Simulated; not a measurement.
# K2NaF6Mo, PBE: a self-consistent calculation at fixed positions

Program: an electronic-structure code (development build), plane waves with its own PAW datasets. The cell is strained, with displaced atoms. It was generated, and needn't be a real material.

## Input

Lengths are in Å, energies in eV and positions fractional. Keys for the starting density, mixing and convergence are left out.

```yaml
crystal:
  lattice:
    - [-0.145105, 4.14996, 4.188303]
    - [4.183731, -0.013105, 4.056302]
    - [4.268723, 4.102952, -0.098096]
  atoms:
    - { symbol: K, position: [0.247822, 0.246145, 0.253513] }
    - { symbol: K, position: [0.754007, 0.746575, 0.745047] }
    - { symbol: Na, position: [0.50243, 0.507959, 0.490198] }
    - { symbol: F, position: [0.766284, 0.241846, 0.233657] }
    - { symbol: F, position: [0.236129, 0.760493, 0.243722] }
    - { symbol: F, position: [0.24361, 0.757284, 0.756058] }
    - { symbol: F, position: [0.759039, 0.238724, 0.763233] }
    - { symbol: F, position: [0.233999, 0.242699, 0.765516] }
    - { symbol: F, position: [0.761913, 0.760145, 0.248371] }
    - { symbol: Mo, position: [0.992374, 0.009273, 0.997873] }
kpoints:
  mp_grid: { grid: [4, 4, 4], shift: [0.0, 0.5, 0.5] }
magnetization:
  spin_polarized: false
scf:
  occupations: { method: fermi_dirac }
  lower_state_search: "off"
hamiltonian:
  pseudopotentials: { kind: paw }
  xc: pbe
basis:
  ecutwfc: 420
```

## Result

- Free energy: -14376.2718 eV per cell, -1437.6272 eV per atom (its zero depends on the PAW datasets)
- Energy extrapolated to zero smearing: -14376.0740 eV per cell
- Valence electrons: 83
- k-points at the start of the run: 32
- Spin: not polarised

Electrons near each atom are the smooth valence density's integral over a sphere (radii in Å: K 1.40, Na 1.40, F 0.96, Mo 1.40). The spheres may overlap, only waves up to 11 Å⁻¹ are summed, and the values aren't ionic charges.

| Atom | Electrons |
|---|---|
| K 1 | 7.81 |
| K 2 | 7.81 |
| Na 3 | 8.66 |
| F 4 | 6.73 |
| F 5 | 6.74 |
| F 6 | 6.71 |
| F 7 | 6.76 |
| F 8 | 6.74 |
| F 9 | 6.74 |
| Mo 10 | 13.14 |

Long-wave Fourier components of the smooth valence density, as the integral over the cell of the density times exp(-iG·r), in electrons:

| h k l | d, Å | Re | Im |
|---|---|---|---|
| 1 0 0 | 4.971 | 6.29 | 0.59 |
| 0 0 1 | 4.897 | 5.02 | -0.35 |
| 0 1 0 | 4.771 | 5.10 | -0.18 |
| 1 1 1 | 4.752 | 5.53 | 0.02 |
| 0 1 1 | 4.294 | 17.3 | -2.07 |
| 1 1 0 | 4.167 | 17.2 | -0.99 |
| 1 0 1 | 4.133 | 17.2 | 0.68 |
| 1 0 -1 | 3.075 | 14.0 | 0.14 |
| 1 -1 0 | 2.998 | 13.5 | 1.24 |
| 1 1 2 | 2.957 | 13.3 | -0.25 |
| 2 1 1 | 2.945 | 13.5 | 0.29 |
| 0 1 -1 | 2.923 | 13.2 | -2.06 |
| 1 2 1 | 2.912 | 13.1 | 0.10 |
| 1 -1 -1 | 2.625 | -0.29 | 1.02 |

This state isn't known to be the ground state.
